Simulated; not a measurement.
# YPd3, HSE06: a self-consistent calculation at fixed positions

Program: an electronic-structure code (development build), plane waves with its own PAW datasets. The cell is a known structure type with other elements put in, then strained and with its atoms displaced. It was generated, and needn't be a real material.

## Input

Lengths are in Å, energies in eV and positions fractional. Keys for the starting density, mixing and convergence are left out.

```yaml
crystal:
  lattice:
    - [4.080501, -0.005027, 0.000279]
    - [-0.005027, 4.082034, 0.003361]
    - [0.000279, 0.003361, 4.08025]
  atoms:
    - { symbol: "Y", position: [0.066559, 0.950596, 0.980776] }
    - { symbol: Pd, position: [0.95727, 0.489529, 0.52505], spin: 1.0 }
    - { symbol: Pd, position: [0.493559, 0.943917, 0.432474], spin: 1.0 }
    - { symbol: Pd, position: [0.472494, 0.475824, 0.928352], spin: 1.0 }
kpoints:
  mp_grid: { grid: [3, 3, 3], shift: [0, 0, 0] }
magnetization:
  spin_polarized: true
scf:
  occupations: { method: fermi_dirac }
hamiltonian:
  pseudopotentials: { kind: paw }
  xc: hse06
basis:
  ecutwfc: 420
```

## Result

The hybrid ran on the mesh above. Its free energy and density were then corrected to a 5×5×5 mesh, by adding the change that a PBE run showed between the two meshes.

- Free energy: -24780.0360 eV per cell, -6195.0090 eV per atom (its zero depends on the PAW datasets)
- Valence electrons: 65
- k-points at the start of the run: 14
- Spin: collinear, with every site's spin moment under 0.01 μB

Electrons near each atom are the smooth valence density's integral over a sphere (radii in Å: Y 1.40, Pd 1.40). The spheres may overlap, only waves up to 11 Å⁻¹ are summed, and the values aren't ionic charges.

| Atom | Electrons |
|---|---|
| Y 1 | 9.14 |
| Pd 2 | 17.47 |
| Pd 3 | 17.47 |
| Pd 4 | 17.51 |

Long-wave Fourier components of the smooth valence density, as its integral over the cell times exp(-iG·r), in electrons:

| h k l | d, Å | Re | Im |
|---|---|---|---|
| 0 1 0 | 4.082 | -8.17 | 3.98 |
| 1 0 0 | 4.080 | -8.03 | -2.18 |
| 0 0 1 | 4.080 | -7.18 | 3.38 |
| 1 -1 0 | 2.889 | -6.85 | -1.92 |
| 0 1 1 | 2.888 | -1.60 | -13.3 |
| 1 0 1 | 2.885 | -5.57 | -4.22 |
| 1 0 -1 | 2.885 | -6.42 | -8.46 |
| 0 1 -1 | 2.883 | -6.16 | 7.62 |
| 1 1 0 | 2.882 | -5.46 | -4.96 |
| 1 -1 -1 | 2.359 | 26.4 | -9.60 |
| 1 -1 1 | 2.357 | 29.7 | 3.53 |
| 1 1 1 | 2.356 | 25.7 | 14.8 |
| 1 1 -1 | 2.353 | 30.2 | 2.06 |
| 0 2 0 | 2.041 | 23.1 | 9.94 |

This state isn't known to be the ground state.
